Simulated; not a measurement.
# NAu4MoAgP3, PBE: a self-consistent calculation at fixed positions

Program: an electronic-structure code (development build), plane waves with its own PAW datasets. The cell is a stack of two films. It was generated, and needn't be a real material.

## Input

Lengths are in Å, energies in eV and positions fractional. Keys for the starting density, mixing and convergence are left out.

```yaml
crystal:
  lattice:
    - [4.378328, -0.016092, 0.047524]
    - [-0.016092, 4.470837, 0.017313]
    - [0.097305, 0.035448, 9.102907]
  atoms:
    - { symbol: "N", position: [0.615279, 0.934702, 0.390988] }
    - { symbol: Au, position: [0.112569, 0.436931, 0.121876] }
    - { symbol: Au, position: [0.61745, 0.44113, 0.391546] }
    - { symbol: Au, position: [0.630241, 0.959121, 0.134233] }
    - { symbol: Au, position: [0.11459, 0.941618, 0.383246] }
    - { symbol: Mo, position: [0.975389, 0.649445, 0.638683] }
    - { symbol: Ag, position: [0.478146, 0.157987, 0.868026] }
    - { symbol: P, position: [0.944618, 0.639271, 0.873189] }
    - { symbol: P, position: [0.474621, 0.639606, 0.621713] }
    - { symbol: P, position: [0.959175, 0.122695, 0.646813] }
kpoints:
  mp_grid: { grid: [4, 4, 2], shift: [0.5, 0.5, 0.0] }
magnetization:
  spin_polarized: true
scf:
  occupations: { method: fermi_dirac, width: 0.1064 }
hamiltonian:
  pseudopotentials: { kind: paw }
  xc: pbe
basis:
  ecutwfc: 420
```

## Result

- Free energy: -67787.0971 eV per cell, -6778.7097 eV per atom (its zero depends on the PAW datasets)
- Energy extrapolated to zero smearing: -67787.0084 eV per cell
- Valence electrons: 129
- k-points at the start of the run: 16
- Spin: collinear, with every site's spin moment under 0.01 μB

Electrons near each atom are the smooth valence density's integral over a sphere (radii in Å: N 1.02, Au 1.40, Mo 1.40, Ag 1.40, P 1.39). The spheres may overlap, only waves up to 11 Å⁻¹ are summed, and the values aren't ionic charges.

| Atom | Electrons |
|---|---|
| N 1 | 4.69 |
| Au 2 | 17.65 |
| Au 3 | 17.89 |
| Au 4 | 17.69 |
| Au 5 | 17.89 |
| Mo 6 | 13.81 |
| Ag 7 | 17.92 |
| P 8 | 4.59 |
| P 9 | 5.11 |
| P 10 | 4.93 |

Long-wave Fourier components of the smooth valence density, as its integral over the cell times exp(-iG·r), in electrons:

| h k l | d, Å | Re | Im |
|---|---|---|---|
| 0 0 1 | 9.101 | -5.00 | -19.0 |
| 0 0 2 | 4.551 | 0.47 | 5.65 |
| 0 1 0 | 4.471 | 5.06 | -2.32 |
| 1 0 0 | 4.378 | -3.95 | 4.90 |
| 0 1 1 | 4.025 | 7.08 | -18.5 |
| 0 1 -1 | 4.000 | 3.76 | -11.7 |
| 1 0 1 | 3.979 | -8.09 | -4.23 |
| 1 0 -1 | 3.912 | -12.3 | -3.73 |
| 0 1 2 | 3.202 | 10.8 | 12.8 |
| 1 0 2 | 3.189 | 0.08 | -22.6 |
| 0 1 -2 | 3.177 | -15.7 | -14.0 |
| 1 -1 0 | 3.139 | -9.60 | -14.4 |
| 1 0 -2 | 3.121 | -2.30 | 21.8 |
| 1 1 0 | 3.116 | -15.1 | 17.0 |

This state isn't known to be the ground state.
